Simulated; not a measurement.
# As2K6, PBE: a self-consistent calculation at fixed positions

Program: an electronic-structure code (development build), plane waves with its own PAW datasets. The cell is strained, with displaced atoms. It was generated, and needn't be a real material.

## Input

Lengths are in Å, energies in eV and positions fractional. Keys for the starting density, mixing and convergence are left out.

```yaml
crystal:
  lattice:
    - [5.726827, -0.046016, 0.035033]
    - [-2.903265, 5.017079, -0.059833]
    - [0.061935, -0.086385, 10.156677]
  atoms:
    - { symbol: As, position: [0.299658, 0.644114, 0.25497] }
    - { symbol: As, position: [0.617058, 0.305646, 0.738346] }
    - { symbol: K, position: [0.991465, 0.944706, 0.254376] }
    - { symbol: K, position: [0.986566, 0.976169, 0.741475] }
    - { symbol: K, position: [0.35771, 0.685687, 0.587289] }
    - { symbol: K, position: [0.683437, 0.292121, 0.070379] }
    - { symbol: K, position: [0.369765, 0.730607, 0.911672] }
    - { symbol: K, position: [0.713522, 0.320105, 0.437838] }
kpoints:
  mp_grid: { grid: [4, 4, 2], shift: [0.0, 0.5, 0.5] }
magnetization:
  spin_polarized: false
scf:
  occupations: { method: fermi_dirac }
  lower_state_search: "off"
hamiltonian:
  pseudopotentials: { kind: paw }
  xc: pbe
basis:
  ecutwfc: 420
```

## Result

- Free energy: -18941.1239 eV per cell, -2367.6405 eV per atom (its zero depends on the PAW datasets)
- Energy extrapolated to zero smearing: -18941.1184 eV per cell
- Valence electrons: 84
- k-points at the start of the run: 16
- Spin: not polarised

Electrons near each atom are the smooth valence density's integral over a sphere (radii in Å: As 1.40, K 1.40). The spheres may overlap, only waves up to 11 Å⁻¹ are summed, and the values aren't ionic charges.

| Atom | Electrons |
|---|---|
| As 1 | 13.88 |
| As 2 | 13.94 |
| K 3 | 7.87 |
| K 4 | 7.88 |
| K 5 | 7.86 |
| K 6 | 7.84 |
| K 7 | 7.85 |
| K 8 | 7.87 |

Long-wave Fourier components of the smooth valence density, as its integral over the cell times exp(-iG·r), in electrons:

| h k l | d, Å | Re | Im |
|---|---|---|---|
| 0 0 1 | 10.155 | -2.42 | 1.92 |
| 0 0 2 | 5.077 | -24.6 | -1.91 |
| 1 -1 0 | 5.002 | -17.3 | -1.01 |
| 0 1 0 | 4.993 | -7.65 | 1.61 |
| 1 0 0 | 4.934 | -13.4 | -0.12 |
| 1 -1 1 | 4.521 | 10.9 | 2.85 |
| 0 1 -1 | 4.511 | -8.80 | -3.21 |
| 1 -1 -1 | 4.454 | -12.3 | -2.89 |
| 0 1 1 | 4.451 | 13.9 | 4.36 |
| 1 0 1 | 4.441 | -11.4 | -8.74 |
| 1 0 -1 | 4.434 | 9.27 | 7.78 |
| 1 -1 2 | 3.597 | -11.7 | 1.77 |
| 0 1 -2 | 3.590 | -1.47 | -4.14 |
| 1 0 2 | 3.542 | -4.05 | 6.98 |

This state isn't known to be the ground state.
